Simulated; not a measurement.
# In8Ni2La2, r2SCAN: a self-consistent calculation at fixed positions

Program: an electronic-structure code (development build), plane waves with its own PAW datasets. The cell matches entry 1536387 of the Crystallography Open Database, at 1.012 times its volume per atom.

## Input

Lengths are in Å, energies in eV and positions fractional. Keys for the starting density, mixing and convergence are left out.

```yaml
crystal:
  lattice:
    - [4.499837, 0.0, 0.0]
    - [2.249919, -8.481119, 0.0]
    - [0.0, 0.0, -7.249738]
  atoms:
    - { symbol: In, position: [0.5, 0.0, 0.0] }
    - { symbol: In, position: [0.5, 0.0, 0.5] }
    - { symbol: Ni, position: [0.77329, 0.45342, 0.75] }
    - { symbol: Ni, position: [0.22671, 0.54658, 0.25] }
    - { symbol: In, position: [0.31135, 0.3773, 0.9506] }
    - { symbol: In, position: [0.68865, 0.6227, 0.4506] }
    - { symbol: In, position: [0.68865, 0.6227, 0.0494] }
    - { symbol: In, position: [0.31135, 0.3773, 0.5494] }
    - { symbol: La, position: [0.11786, 0.76428, 0.75] }
    - { symbol: La, position: [0.88214, 0.23572, 0.25] }
    - { symbol: In, position: [0.92409, 0.15182, 0.75] }
    - { symbol: In, position: [0.07591, 0.84818, 0.25] }
kpoints:
  mp_grid: { grid: [4, 2, 3], shift: [0.0, 0.0, 0.0] }
magnetization:
  spin_polarized: false
scf:
  occupations: { method: fermi_dirac }
  lower_state_search: "off"
hamiltonian:
  pseudopotentials: { kind: paw }
  xc: r2scan
basis:
  ecutwfc: 500
```

## Result

- Free energy: -69120.6264 eV per cell, -5760.0522 eV per atom (its zero depends on the PAW datasets)
- Energy extrapolated to zero smearing: -69120.5635 eV per cell
- Valence electrons: 162
- k-points at the start of the run: 12
- Spin: not polarised

Electrons near each atom are the smooth valence density's integral over a sphere (radii in Å: In 1.40, Ni 1.38, La 1.40). The spheres may overlap, only waves up to 11 Å⁻¹ are summed, and the values aren't ionic charges.

| Atom | Electrons |
|---|---|
| In 1 | 11.45 |
| In 2 | 11.45 |
| Ni 3 | 17.69 |
| Ni 4 | 17.69 |
| In 5 | 11.58 |
| In 6 | 11.58 |
| In 7 | 11.58 |
| In 8 | 11.58 |
| La 9 | 8.17 |
| La 10 | 8.17 |
| In 11 | 11.53 |
| In 12 | 11.53 |

Long-wave Fourier components of the smooth valence density, as its integral over the cell times exp(-iG·r), in electrons:

| h k l | d, Å | Re | Im |
|---|---|---|---|
| 0 1 0 | 8.481 | -28.1 | 0.00 |
| 0 1 1 | 5.511 | 20.8 | 0.00 |
| 0 1 -1 | 5.511 | -20.8 | 0.00 |
| 1 0 0 | 4.349 | -2.84 | 0.00 |
| 1 1 0 | 4.349 | -2.85 | 0.00 |
| 0 2 0 | 4.241 | 27.7 | 0.00 |
| 1 0 1 | 3.730 | -20.5 | 0.00 |
| 1 0 -1 | 3.730 | 20.5 | 0.00 |
| 1 1 1 | 3.730 | 20.5 | 0.00 |
| 1 1 -1 | 3.730 | -20.5 | 0.00 |
| 0 2 1 | 3.660 | -12.4 | 0.00 |
| 0 2 -1 | 3.660 | 12.4 | 0.00 |
| 0 0 2 | 3.625 | -11.6 | 0.00 |
| 1 2 0 | 3.521 | -1.72 | 0.00 |

This state isn't known to be the ground state.
